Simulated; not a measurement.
# TmBNi2Ru2, PBE +U: a self-consistent calculation at fixed positions

Program: an electronic-structure code (development build), plane waves with its own PAW datasets. The cell is a known structure type with other elements put in, at an estimated volume. It was generated, and needn't be a real material.

## Input

Lengths are in Å, energies in eV and positions fractional. Keys for the starting density, mixing and convergence are left out.

```yaml
crystal:
  lattice:
    - [4.00007, 0.0, 0.0]
    - [0.0, 4.00007, 0.0]
    - [0.0, 0.0, 5.37836288]
  atoms:
    - { symbol: Tm, position: [0.0, 0.0, 0.5], spin: 2.0 }
    - { symbol: B, position: [0.0, 0.0, 0.0], spin: 0.0 }
    - { symbol: Ni, position: [0.5, 0.5, 0.2537], spin: 2.0 }
    - { symbol: Ni, position: [0.5, 0.5, 0.7463], spin: 2.0 }
    - { symbol: Ru, position: [0.0, 0.5, 0.0], spin: 2.0 }
    - { symbol: Ru, position: [0.5, 0.0, 0.0], spin: 2.0 }
kpoints:
  mp_grid: { grid: [5, 5, 4], shift: [0.5, 0.5, 0.5] }
magnetization:
  spin_polarized: true
scf:
  occupations: { method: gaussian, width: 0.1032 }
hamiltonian:
  pseudopotentials: { kind: paw }
  xc: pbe
  hubbard:
    projectors: all-electron-ortho-atomic
    sites:
      - { species: Ni, l: d, u_eff: 2.46 }
      - { species: Tm, l: f, u_eff: 3.15 }
basis:
  ecutwfc: 420
```

## Result

- Free energy: -36500.9320 eV per cell, -6083.4887 eV per atom (its zero depends on the PAW datasets)
- Energy extrapolated to zero smearing: -36500.9111 eV per cell
- Valence electrons: 94
- k-points at the start of the run: 50 (the crystal's symmetry wasn't imposed)
- Spin: collinear
- Total spin moment of the cell: about 3.8 μB

Electrons near each atom are the smooth valence density's integral over a sphere (radii in Å: Tm 1.40, B 1.15, Ni 1.38, Ru 1.40). The spheres may overlap, only waves up to 11 Å⁻¹ are summed, and the values aren't ionic charges. The spin moments are the program's own, from other spheres that don't overlap.

| Atom | Electrons | Spin moment, μB |
|---|---|---|
| Tm 1 | 20.79 | 1.53 |
| B 2 | 3.52 | 0.00 |
| Ni 3 | 18.00 | 0.65 |
| Ni 4 | 18.00 | 0.65 |
| Ru 5 | 15.69 | 0.39 |
| Ru 6 | 15.69 | 0.39 |

Long-wave Fourier components of the smooth valence density, as its integral over the cell times exp(-iG·r), in electrons:

| h k l | d, Å | Re | Im |
|---|---|---|---|
| 0 0 1 | 5.378 | 8.75 | 0.00 |
| 0 1 0 | 4.000 | -10.5 | 0.00 |
| 1 0 0 | 4.000 | -10.5 | 0.00 |
| 0 1 1 | 3.210 | -14.0 | 0.00 |
| 0 1 -1 | 3.210 | -14.1 | 0.00 |
| 1 0 1 | 3.210 | -14.0 | 0.00 |
| 1 0 -1 | 3.210 | -14.1 | 0.00 |
| 1 1 0 | 2.829 | 24.6 | 0.00 |
| 1 -1 0 | 2.829 | 24.6 | 0.00 |
| 0 0 2 | 2.689 | 7.22 | 0.00 |
| 1 1 1 | 2.503 | -29.4 | 0.00 |
| 1 1 -1 | 2.503 | -29.4 | 0.00 |
| 1 -1 1 | 2.503 | -29.4 | 0.00 |
| 1 -1 -1 | 2.503 | -29.4 | 0.00 |

This state isn't known to be the ground state. An open f shell has many self-consistent states, and a run often ends in a higher one.
